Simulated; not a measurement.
# NdBi2O4Br, a composed functional: a self-consistent calculation at fixed positions

Program: an electronic-structure code (development build), plane waves with its own PAW datasets. The cell is strained, with displaced atoms. It was generated, and needn't be a real material.

## Input

Lengths are in Å, energies in eV and positions fractional. Keys for the starting density, mixing and convergence are left out.

```yaml
crystal:
  lattice:
    - [4.031479, -0.009864, 0.000735]
    - [-0.009864, 4.046619, -0.000685]
    - [0.001726, -0.001607, 9.57054]
  atoms:
    - { symbol: Nd, position: [0.982687, 0.980369, 0.004835] }
    - { symbol: Bi, position: [0.524968, 0.482652, 0.71991] }
    - { symbol: Bi, position: [0.493591, 0.501132, 0.283429] }
    - { symbol: O, position: [0.501373, 0.016094, 0.842581] }
    - { symbol: O, position: [0.992301, 0.51707, 0.852034] }
    - { symbol: O, position: [0.477054, 0.058264, 0.159184] }
    - { symbol: O, position: [0.969108, 0.447302, 0.164598] }
    - { symbol: Br, position: [0.975253, 0.014225, 0.507086] }
kpoints:
  mp_grid: { grid: [5, 5, 2], shift: [0.5, 0.0, 0.0] }
magnetization:
  spin_polarized: false
scf:
  occupations: { method: fermi_dirac }
  lower_state_search: "off"
hamiltonian:
  pseudopotentials: { kind: paw }
  xc:
    exchange: { pbe: { weight: 1.0, kappa: 0.58, mu: 0.2169 } }
    correlation: lyp
basis:
  ecutwfc: 420
```

## Result

- Free energy: -37092.9616 eV per cell, -4636.6202 eV per atom (its zero depends on the PAW datasets)
- Energy extrapolated to zero smearing: -37092.6664 eV per cell
- Valence electrons: 75
- k-points at the start of the run: 26
- Spin: not polarised

Electrons near each atom are the smooth valence density's integral over a sphere (radii in Å: Nd 1.40, Bi 1.40, O 0.95, Br 1.40). The spheres may overlap, only waves up to 11 Å⁻¹ are summed, and the values aren't ionic charges.

| Atom | Electrons |
|---|---|
| Nd 1 | 11.41 |
| Bi 2 | 12.59 |
| Bi 3 | 12.65 |
| O 4 | 5.61 |
| O 5 | 5.61 |
| O 6 | 5.63 |
| O 7 | 5.62 |
| Br 8 | 6.05 |

Long-wave Fourier components of the smooth valence density, as its integral over the cell times exp(-iG·r), in electrons:

| h k l | d, Å | Re | Im |
|---|---|---|---|
| 0 0 1 | 9.570 | 13.7 | -0.41 |
| 0 0 2 | 4.785 | -14.2 | -0.11 |
| 0 1 0 | 4.047 | -6.90 | -3.84 |
| 1 0 0 | 4.031 | -6.85 | 3.32 |
| 0 1 -1 | 3.728 | 9.73 | -0.54 |
| 0 1 1 | 3.727 | 6.08 | -0.01 |
| 1 0 1 | 3.716 | 6.32 | 0.13 |
| 1 0 -1 | 3.715 | 9.96 | 0.61 |
| 0 0 3 | 3.190 | -5.23 | 1.10 |
| 0 1 -2 | 3.090 | 27.5 | 3.99 |
| 0 1 2 | 3.089 | 21.1 | 1.42 |
| 1 0 2 | 3.084 | 25.3 | -0.52 |
| 1 0 -2 | 3.083 | 24.0 | 0.81 |
| 1 -1 0 | 2.863 | 6.44 | -3.65 |

This state isn't known to be the ground state.
